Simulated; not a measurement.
# Au2Sr2Sb2, r2SCAN: a self-consistent calculation at fixed positions

Program: an electronic-structure code (development build), plane waves with its own PAW datasets. The cell matches entry 1510286 of the Crystallography Open Database, at 0.975 times its volume per atom.

## Input

Lengths are in Å, energies in eV and positions fractional. Keys for the starting density, mixing and convergence are left out.

```yaml
crystal:
  lattice:
    - [2.316327, 4.011995, 0.0]
    - [-2.316327, 4.011995, 0.0]
    - [0.0, 0.0, 8.622764]
  atoms:
    - { symbol: Au, position: [0.0, 0.0, 0.0] }
    - { symbol: Au, position: [0.0, 0.0, 0.5] }
    - { symbol: Sr, position: [0.3333, 0.3334, 0.25] }
    - { symbol: Sr, position: [0.6666, 0.6667, 0.75] }
    - { symbol: Sb, position: [0.3333, 0.3334, 0.75] }
    - { symbol: Sb, position: [0.6666, 0.6667, 0.25] }
kpoints:
  mp_grid: { grid: [5, 5, 2], shift: [0.0, 0.0, 0.5] }
magnetization:
  spin_polarized: false
scf:
  occupations: { method: fermi_dirac, width: 0.0803 }
  lower_state_search: "off"
hamiltonian:
  pseudopotentials: { kind: paw }
  xc: r2scan
basis:
  ecutwfc: 500
```

## Result

- Free energy: -46433.1032 eV per cell, -7738.8505 eV per atom (its zero depends on the PAW datasets)
- Energy extrapolated to zero smearing: -46433.0653 eV per cell
- Valence electrons: 88
- k-points at the start of the run: 9
- Spin: not polarised

Electrons near each atom are the smooth valence density's integral over a sphere (radii in Å: Au 1.40, Sr 1.40, Sb 1.40). The spheres may overlap, only waves up to 11 Å⁻¹ are summed, and the values aren't ionic charges.

| Atom | Electrons |
|---|---|
| Au 1 | 17.70 |
| Au 2 | 17.70 |
| Sr 3 | 8.37 |
| Sr 4 | 8.37 |
| Sb 5 | 13.32 |
| Sb 6 | 13.32 |

Long-wave Fourier components of the smooth valence density, as its integral over the cell times exp(-iG·r), in electrons:

| h k l | d, Å | Re | Im |
|---|---|---|---|
| 0 0 2 | 4.311 | -6.08 | 0.00 |
| 0 1 0 | 4.012 | 11.8 | 0.01 |
| 1 0 0 | 4.012 | 11.8 | -0.01 |
| 1 1 0 | 4.012 | 11.8 | 0.00 |
| 0 1 1 | 3.638 | 8.04 | 0.00 |
| 0 1 -1 | 3.638 | -8.04 | 0.00 |
| 1 0 1 | 3.638 | 8.04 | 0.00 |
| 1 0 -1 | 3.638 | -8.04 | 0.00 |
| 1 1 1 | 3.638 | -8.04 | 0.00 |
| 1 1 -1 | 3.638 | 8.04 | 0.00 |
| 0 1 2 | 2.937 | 36.3 | 0.00 |
| 0 1 -2 | 2.937 | 36.3 | 0.00 |
| 1 0 2 | 2.937 | 36.3 | 0.00 |
| 1 0 -2 | 2.937 | 36.3 | 0.00 |

This state isn't known to be the ground state.
